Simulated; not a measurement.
# Br6Ta2, PBE: a self-consistent calculation at fixed positions

Program: an electronic-structure code (development build), plane waves with its own PAW datasets. The cell is a known structure type with other elements put in, at an estimated volume. It was generated, and needn't be a real material.

## Input

Lengths are in Å, energies in eV and positions fractional. Keys for the starting density, mixing and convergence are left out.

```yaml
crystal:
  lattice:
    - [3.110445, 5.384468, 0.0]
    - [3.110445, -5.384468, 0.0]
    - [2.073355, 0.0, -5.953852]
  atoms:
    - { symbol: Br, position: [0.226, 0.226, 0.781] }
    - { symbol: Br, position: [0.774, 0.774, 0.219] }
    - { symbol: Br, position: [0.425, 0.075, 0.219] }
    - { symbol: Br, position: [0.925, 0.575, 0.781] }
    - { symbol: Br, position: [0.575, 0.925, 0.781] }
    - { symbol: Br, position: [0.075, 0.425, 0.219] }
    - { symbol: Ta, position: [0.167, 0.833, 0.0] }
    - { symbol: Ta, position: [0.833, 0.167, 0.0] }
kpoints:
  mp_grid: { grid: [4, 4, 3], shift: [0.5, 0.5, 0.5] }
magnetization:
  spin_polarized: false
scf:
  occupations: { method: fermi_dirac }
  lower_state_search: "off"
hamiltonian:
  pseudopotentials: { kind: paw }
  xc: pbe
basis:
  ecutwfc: 420
```

## Result

- Free energy: -36565.1571 eV per cell, -4570.6446 eV per atom (its zero depends on the PAW datasets)
- Energy extrapolated to zero smearing: -36565.0620 eV per cell
- Valence electrons: 68
- k-points at the start of the run: 16
- Spin: not polarised

Electrons near each atom are the smooth valence density's integral over a sphere (radii in Å: Br 1.40, Ta 1.40). The spheres may overlap, only waves up to 11 Å⁻¹ are summed, and the values aren't ionic charges.

| Atom | Electrons |
|---|---|
| Br 1 | 6.38 |
| Br 2 | 6.38 |
| Br 3 | 6.40 |
| Br 4 | 6.40 |
| Br 5 | 6.40 |
| Br 6 | 6.40 |
| Ta 7 | 11.80 |
| Ta 8 | 11.80 |

Long-wave Fourier components of the smooth valence density, as the integral over the cell of the density times exp(-iG·r), in electrons:

| h k l | d, Å | Re | Im |
|---|---|---|---|
| 0 0 1 | 5.954 | 27.7 | 0.00 |
| 1 -1 0 | 5.385 | -12.1 | 0.00 |
| 0 1 0 | 5.157 | 11.5 | 0.00 |
| 1 0 0 | 5.157 | 11.5 | 0.00 |
| 0 1 1 | 4.612 | 10.4 | 0.00 |
| 1 0 1 | 4.612 | 10.4 | 0.00 |
| 1 -1 1 | 3.994 | -8.94 | 0.00 |
| 1 -1 -1 | 3.994 | -8.94 | 0.00 |
| 0 1 -1 | 3.438 | 7.19 | 0.00 |
| 1 0 -1 | 3.438 | 7.19 | 0.00 |
| 1 1 1 | 3.064 | 11.9 | 0.00 |
| 1 -2 0 | 3.063 | -12.7 | 0.00 |
| 2 -1 0 | 3.063 | -12.7 | 0.00 |
| 0 1 2 | 2.977 | 5.87 | 0.00 |

This state isn't known to be the ground state.
